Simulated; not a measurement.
# HoSi2Pt2, LDA with spin-orbit coupling: a self-consistent calculation at fixed positions

Program: an electronic-structure code (development build), plane waves with its own PAW datasets. The cell is strained, with displaced atoms. It was generated, and needn't be a real material.

## Input

Lengths are in Å, energies in eV and positions fractional. Keys for the starting density, mixing and convergence are left out.

```yaml
crystal:
  lattice:
    - [0.062407, 4.179897, 0.005597]
    - [4.075198, 0.062407, -0.009603]
    - [2.080185, 2.114518, -4.882105]
  atoms:
    - { symbol: Ho, position: [0.00321, 0.039594, 0.01057], spin: 4, spin_axis: [0.01493, 0.99989, 0.00134] }
    - { symbol: Si, position: [0.390242, 0.379864, 0.247568] }
    - { symbol: Si, position: [0.622634, 0.634748, 0.71899] }
    - { symbol: Pt, position: [0.751855, 0.256525, 0.542619] }
    - { symbol: Pt, position: [0.256037, 0.748004, 0.517544] }
kpoints:
  mp_grid: { grid: [5, 5, 4], shift: [0.5, 0.5, 0.5] }
magnetization:
  noncollinear: true
  spin_orbit: true
scf:
  occupations: { method: cold, width: 0.0645 }
hamiltonian:
  pseudopotentials: { kind: paw_fr }
  xc: lda
basis:
  ecutwfc: 420
```

## Result

- Free energy: -36889.9727 eV per cell, -7377.9945 eV per atom (its zero depends on the PAW datasets)
- Energy extrapolated to zero smearing: -36889.9718 eV per cell
- Valence electrons: 65
- k-points at the start of the run: 100
- Spin: spinor wavefunctions
- Total spin moment of the cell: about (-0.6, 3.3, 0.5) μB

Electrons near each atom are the smooth valence density's integral over a sphere (radii in Å: Ho 1.40, Si 1.40, Pt 1.40). The spheres may overlap, only waves up to 11 Å⁻¹ are summed, and the values aren't ionic charges. The spin moments are the program's own, under a smooth weight round each atom that overlaps its neighbours', so an atom can show some of a neighbour's spin and they needn't add up to the total.

| Atom | Electrons | Spin moment (x, y, z), μB |
|---|---|---|
| Ho 1 | 18.91 | -0.60, 3.20, 0.52 |
| Si 2 | 3.70 | 0.00, -0.01, 0.00 |
| Si 3 | 4.69 | 0.00, -0.01, 0.00 |
| Pt 4 | 17.49 | 0.00, 0.00, 0.00 |
| Pt 5 | 17.45 | 0.00, -0.01, 0.00 |

Long-wave Fourier components of the smooth valence density, as its integral over the cell times exp(-iG·r), in electrons:

| h k l | d, Å | Re | Im |
|---|---|---|---|
| 0 0 1 | 4.880 | -11.9 | 4.35 |
| 1 0 0 | 3.845 | 12.5 | -0.18 |
| 1 0 1 | 3.837 | 11.7 | -1.14 |
| 0 1 1 | 3.766 | 15.1 | -5.52 |
| 0 1 0 | 3.753 | 11.8 | -3.70 |
| 1 1 1 | 2.962 | -6.14 | 0.55 |
| 1 -1 0 | 2.874 | -6.27 | 3.20 |
| 1 0 -1 | 2.571 | 14.6 | 0.71 |
| 1 0 2 | 2.563 | 15.3 | -2.67 |
| 0 1 2 | 2.548 | 8.89 | -2.96 |
| 0 1 -1 | 2.536 | 11.6 | -2.45 |
| 1 1 2 | 2.534 | 26.9 | -11.9 |
| 1 1 0 | 2.530 | 29.5 | -3.91 |
| 1 -1 -1 | 2.482 | 28.3 | 6.48 |

This state isn't known to be the ground state. An open f shell has many self-consistent states, and a run often ends in a higher one.
